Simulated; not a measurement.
# La2O2Au, PBE: a self-consistent calculation at fixed positions

Program: an electronic-structure code (development build), plane waves with its own PAW datasets. The cell is a known structure type with other elements put in, then strained and with its atoms displaced. It was generated, and needn't be a real material.

## Input

Lengths are in Å, energies in eV and positions fractional. Keys for the starting density, mixing and convergence are left out.

```yaml
crystal:
  lattice:
    - [-0.016512, 3.421657, 0.020053]
    - [4.852145, -0.024273, -0.056826]
    - [2.477233, 1.66787, -5.220837]
  atoms:
    - { symbol: La, position: [0.27384, 0.307536, 0.382355] }
    - { symbol: La, position: [0.6671, 0.655425, 0.66267] }
    - { symbol: O, position: [0.385206, 0.841471, 0.291093] }
    - { symbol: O, position: [0.567123, 0.148326, 0.769223] }
    - { symbol: Au, position: [0.014471, 0.015418, 0.012774] }
kpoints:
  mp_grid: { grid: [6, 4, 4], shift: [0.0, 0.5, 0.5] }
magnetization:
  spin_polarized: false
scf:
  occupations: { method: fermi_dirac, width: 0.0402 }
  lower_state_search: "off"
hamiltonian:
  pseudopotentials: { kind: paw }
  xc: pbe
basis:
  ecutwfc: 420
```

## Result

- Free energy: -26784.6344 eV per cell, -5356.9269 eV per atom (its zero depends on the PAW datasets)
- Energy extrapolated to zero smearing: -26784.6265 eV per cell
- Valence electrons: 53
- k-points at the start of the run: 48
- Spin: not polarised

Electrons near each atom are the smooth valence density's integral over a sphere (radii in Å: La 1.40, O 0.95, Au 1.40). The spheres may overlap, only waves up to 11 Å⁻¹ are summed, and the values aren't ionic charges.

| Atom | Electrons |
|---|---|
| La 1 | 8.42 |
| La 2 | 8.47 |
| O 3 | 5.65 |
| O 4 | 5.73 |
| Au 5 | 18.07 |

Long-wave Fourier components of the smooth valence density, as its integral over the cell times exp(-iG·r), in electrons:

| h k l | d, Å | Re | Im |
|---|---|---|---|
| 0 0 1 | 5.201 | 5.64 | 0.21 |
| 0 1 1 | 4.436 | 17.6 | -3.83 |
| 0 1 0 | 4.358 | 14.7 | -1.95 |
| 1 0 0 | 3.261 | 1.92 | -2.85 |
| 1 0 1 | 3.239 | 3.30 | -2.14 |
| 0 1 2 | 2.852 | 12.2 | -2.02 |
| 1 -1 0 | 2.809 | 10.1 | -0.36 |
| 0 1 -1 | 2.791 | 10.5 | -0.02 |
| 1 1 1 | 2.783 | 8.89 | -1.70 |
| 0 0 2 | 2.601 | 1.50 | 1.67 |
| 1 -1 -1 | 2.495 | 3.32 | -0.77 |
| 1 1 2 | 2.458 | 7.01 | -3.52 |
| 1 1 0 | 2.450 | 5.67 | -2.93 |
| 1 0 -1 | 2.450 | 18.8 | 3.02 |

This state isn't known to be the ground state.
